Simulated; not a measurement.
# Sr2O3Ni, HSE06: a self-consistent calculation at fixed positions

Program: an electronic-structure code (development build), plane waves with its own PAW datasets. The cell is a known structure type with other elements put in, at an estimated volume. It was generated, and needn't be a real material.

## Input

Lengths are in Å, energies in eV and positions fractional. Keys for the starting density, mixing and convergence are left out.

```yaml
crystal:
  lattice:
    - [2.486954, 2.547993, 0.0]
    - [2.486954, -2.547993, 0.0]
    - [1.573904, 0.0, -11.128468]
  atoms:
    - { symbol: Sr, position: [0.433, 0.433, 0.728], spin: 0.0 }
    - { symbol: Sr, position: [0.567, 0.567, 0.272], spin: 0.0 }
    - { symbol: O, position: [0.0, 0.0, 0.657], spin: 0.0 }
    - { symbol: O, position: [0.0, 0.0, 0.343], spin: 0.0 }
    - { symbol: Ni, position: [0.0, 0.0, 0.5], spin: 2.0 }
    - { symbol: O, position: [0.5, 0.5, 0.5], spin: 0.0 }
kpoints:
  mp_grid: { grid: [5, 5, 2], shift: [0, 0, 0] }
magnetization:
  spin_polarized: true
scf:
  occupations: { method: fermi_dirac }
hamiltonian:
  pseudopotentials: { kind: paw }
  xc: hse06
basis:
  ecutwfc: 420
```

## Result

- Free energy: -14634.8636 eV per cell, -2439.1439 eV per atom (its zero depends on the PAW datasets)
- Energy extrapolated to zero smearing: -14634.8440 eV per cell
- Valence electrons: 56
- k-points at the start of the run: 18
- Spin: collinear
- Total spin moment of the cell: about 1.4 μB

Electrons near each atom are the smooth valence density's integral over a sphere (radii in Å: Sr 1.40, O 0.95, Ni 1.38). The spheres may overlap, only waves up to 11 Å⁻¹ are summed, and the values aren't ionic charges. The spin moments are the program's own, from other spheres that don't overlap.

| Atom | Electrons | Spin moment, μB |
|---|---|---|
| Sr 1 | 8.06 | 0.00 |
| Sr 2 | 8.06 | 0.00 |
| O 3 | 5.73 | -0.04 |
| O 4 | 5.73 | -0.04 |
| Ni 5 | 17.91 | 1.41 |
| O 6 | 5.50 | -0.09 |

Long-wave Fourier components of the smooth valence density, as its integral over the cell times exp(-iG·r), in electrons:

| h k l | d, Å | Re | Im |
|---|---|---|---|
| 0 0 1 | 11.129 | -32.7 | 0.00 |
| 0 0 2 | 5.564 | 2.96 | 0.00 |
| 0 0 3 | 3.709 | -4.51 | 0.00 |
| 0 1 0 | 3.541 | 9.37 | 0.00 |
| 1 0 0 | 3.541 | 9.37 | 0.00 |
| 0 1 1 | 3.477 | -9.01 | 0.00 |
| 1 0 1 | 3.477 | -9.01 | 0.00 |
| 0 1 -1 | 3.280 | -17.3 | 0.00 |
| 1 0 -1 | 3.280 | -17.3 | 0.00 |
| 0 1 2 | 3.134 | 12.7 | 0.00 |
| 1 0 2 | 3.134 | 12.7 | 0.00 |
| 0 1 -2 | 2.860 | 13.9 | 0.00 |
| 1 0 -2 | 2.860 | 13.9 | 0.00 |
| 0 0 4 | 2.782 | 18.6 | 0.00 |

This state isn't known to be the ground state.
